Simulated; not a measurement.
# O6Cd2SeMg, PBEsol: a self-consistent calculation at fixed positions

Program: an electronic-structure code (development build), plane waves with its own PAW datasets. The cell is a known structure type with other elements put in, then strained and with its atoms displaced. It was generated, and needn't be a real material.

## Input

Lengths are in Å, energies in eV and positions fractional. Keys for the starting density, mixing and convergence are left out.

```yaml
crystal:
  lattice:
    - [-0.074362, 3.605804, 3.792127]
    - [3.797618, -0.076809, 3.794574]
    - [3.83133, 3.641962, -0.11052]
  atoms:
    - { symbol: O, position: [0.749938, 0.264803, 0.253812] }
    - { symbol: O, position: [0.266652, 0.743165, 0.241417] }
    - { symbol: O, position: [0.261762, 0.745011, 0.736902] }
    - { symbol: O, position: [0.741881, 0.254845, 0.733039] }
    - { symbol: O, position: [0.258156, 0.260249, 0.747881] }
    - { symbol: O, position: [0.733607, 0.739219, 0.268165] }
    - { symbol: Cd, position: [0.249847, 0.257857, 0.248222] }
    - { symbol: Cd, position: [0.762319, 0.759625, 0.748604] }
    - { symbol: Se, position: [0.513025, 0.496828, 0.475092] }
    - { symbol: Mg, position: [0.001092, 0.999965, 0.997276] }
kpoints:
  mp_grid: { grid: [4, 4, 4], shift: [0.5, 0.5, 0.5] }
magnetization:
  spin_polarized: false
scf:
  occupations: { method: fermi_dirac, width: 0.0203 }
  lower_state_search: "off"
hamiltonian:
  pseudopotentials: { kind: paw }
  xc: pbesol
basis:
  ecutwfc: 420
```

## Result

- Free energy: -27064.7028 eV per cell, -2706.4703 eV per atom (its zero depends on the PAW datasets)
- Energy extrapolated to zero smearing: -27064.7028 eV per cell
- Valence electrons: 102
- k-points at the start of the run: 32
- Spin: not polarised

Electrons near each atom are the smooth valence density's integral over a sphere (radii in Å: O 0.95, Cd 1.40, Se 1.40, Mg 1.40). The spheres may overlap, only waves up to 11 Å⁻¹ are summed, and the values aren't ionic charges.

| Atom | Electrons |
|---|---|
| O 1 | 5.76 |
| O 2 | 5.78 |
| O 3 | 5.63 |
| O 4 | 5.75 |
| O 5 | 5.65 |
| O 6 | 5.73 |
| Cd 7 | 18.38 |
| Cd 8 | 18.39 |
| Se 9 | 17.38 |
| Mg 10 | 10.36 |

Long-wave Fourier components of the smooth valence density, as its integral over the cell times exp(-iG·r), in electrons:

| h k l | d, Å | Re | Im |
|---|---|---|---|
| 0 0 1 | 4.437 | -5.85 | -1.75 |
| 0 1 0 | 4.390 | -6.05 | -0.23 |
| 1 0 0 | 4.380 | -5.21 | 0.90 |
| 1 1 1 | 4.270 | -8.19 | -0.92 |
| 0 1 1 | 3.850 | -0.89 | 4.04 |
| 1 1 0 | 3.846 | -0.53 | 0.89 |
| 1 0 1 | 3.661 | -0.67 | 0.96 |
| 1 0 -1 | 2.760 | 33.4 | -4.73 |
| 0 1 -1 | 2.693 | 32.9 | -3.38 |
| 1 2 1 | 2.683 | 32.8 | -0.93 |
| 1 -1 0 | 2.668 | 32.8 | -0.11 |
| 1 1 2 | 2.638 | 32.3 | -0.86 |
| 2 1 1 | 2.612 | 32.3 | -3.69 |
| 1 1 -1 | 2.345 | -0.02 | 1.83 |

This state isn't known to be the ground state.
